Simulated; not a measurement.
# Lu2Al2F8O4, a composed functional: a self-consistent calculation at fixed positions

Program: an electronic-structure code (development build), plane waves with its own PAW datasets. The cell is a known structure type with other elements put in, at an estimated volume, with no exact symmetry. It was generated, and needn't be a real material.

## Input

Lengths are in Å, energies in eV and positions fractional. Keys for the starting density, mixing and convergence are left out.

```yaml
crystal:
  lattice:
    - [5.20159685, 0.05324707, 0.02925869]
    - [-2.39177764, 6.51482798, 0.05338532]
    - [-0.60026251, -1.62119623, 6.89008295]
  atoms:
    - { symbol: Lu, position: [0.348952, 0.389997, 0.230285] }
    - { symbol: Lu, position: [0.631827, 0.614548, 0.766904] }
    - { symbol: Al, position: [0.990718, 0.828197, 0.336367] }
    - { symbol: Al, position: [0.002743, 0.165574, 0.668416] }
    - { symbol: F, position: [0.240587, 0.683181, 0.295328] }
    - { symbol: F, position: [0.786776, 0.316438, 0.708739] }
    - { symbol: F, position: [0.209437, 0.022981, 0.210648] }
    - { symbol: F, position: [0.802795, 0.980637, 0.788294] }
    - { symbol: F, position: [0.728536, 0.67612, 0.114984] }
    - { symbol: F, position: [0.274644, 0.340829, 0.884402] }
    - { symbol: F, position: [0.237033, 0.379626, 0.546618] }
    - { symbol: F, position: [0.745597, 0.630338, 0.45322] }
    - { symbol: O, position: [0.799883, 0.253402, 0.154446] }
    - { symbol: O, position: [0.213134, 0.750758, 0.841815] }
    - { symbol: O, position: [0.215189, 0.993144, 0.586228] }
    - { symbol: O, position: [0.787191, 0.011985, 0.415094] }
kpoints:
  mp_grid: { grid: [4, 3, 3], shift: [0.5, 0.0, 0.0] }
magnetization:
  spin_polarized: false
scf:
  occupations: { method: fermi_dirac }
  lower_state_search: "off"
hamiltonian:
  pseudopotentials: { kind: paw }
  xc: { exchange: rpw86, correlation: lyp }
basis:
  ecutwfc: 420
```

## Result

- Free energy: -39519.6708 eV per cell, -2469.9794 eV per atom (its zero depends on the PAW datasets)
- Energy extrapolated to zero smearing: -39519.4561 eV per cell
- Valence electrons: 136
- k-points at the start of the run: 18
- Spin: not polarised

Electrons near each atom are the smooth valence density's integral over a sphere (radii in Å: Lu 1.40, Al 1.40, F 0.96, O 0.95). The spheres may overlap, only waves up to 11 Å⁻¹ are summed, and the values aren't ionic charges.

| Atom | Electrons |
|---|---|
| Lu 1 | 22.51 |
| Lu 2 | 22.47 |
| Al 3 | 3.39 |
| Al 4 | 3.87 |
| F 5 | 6.72 |
| F 6 | 6.74 |
| F 7 | 6.71 |
| F 8 | 6.74 |
| F 9 | 6.73 |
| F 10 | 6.73 |
| F 11 | 6.73 |
| F 12 | 6.75 |
| O 13 | 5.24 |
| O 14 | 5.24 |
| O 15 | 5.49 |
| O 16 | 5.48 |

Long-wave Fourier components of the smooth valence density, as its integral over the cell times exp(-iG·r), in electrons:

| h k l | d, Å | Re | Im |
|---|---|---|---|
| 0 0 1 | 6.910 | -3.46 | 0.26 |
| 0 1 0 | 6.382 | -28.6 | 0.79 |
| 0 1 -1 | 5.300 | 9.20 | -0.46 |
| 1 0 0 | 4.845 | -14.1 | -1.95 |
| 1 -1 0 | 4.761 | 46.6 | 5.57 |
| 1 0 -1 | 4.285 | 23.1 | 0.30 |
| 0 1 1 | 4.249 | -18.7 | -0.25 |
| 1 -1 1 | 3.945 | 1.80 | -0.08 |
| 1 -1 -1 | 3.896 | 1.91 | -0.29 |
| 1 0 1 | 3.711 | -32.7 | -0.83 |
| 0 0 2 | 3.455 | -44.6 | -0.57 |
| 0 1 -2 | 3.361 | 32.8 | -0.21 |
| 1 1 0 | 3.329 | 5.42 | -1.09 |
| 1 1 -1 | 3.294 | -25.4 | -1.38 |

This state isn't known to be the ground state.
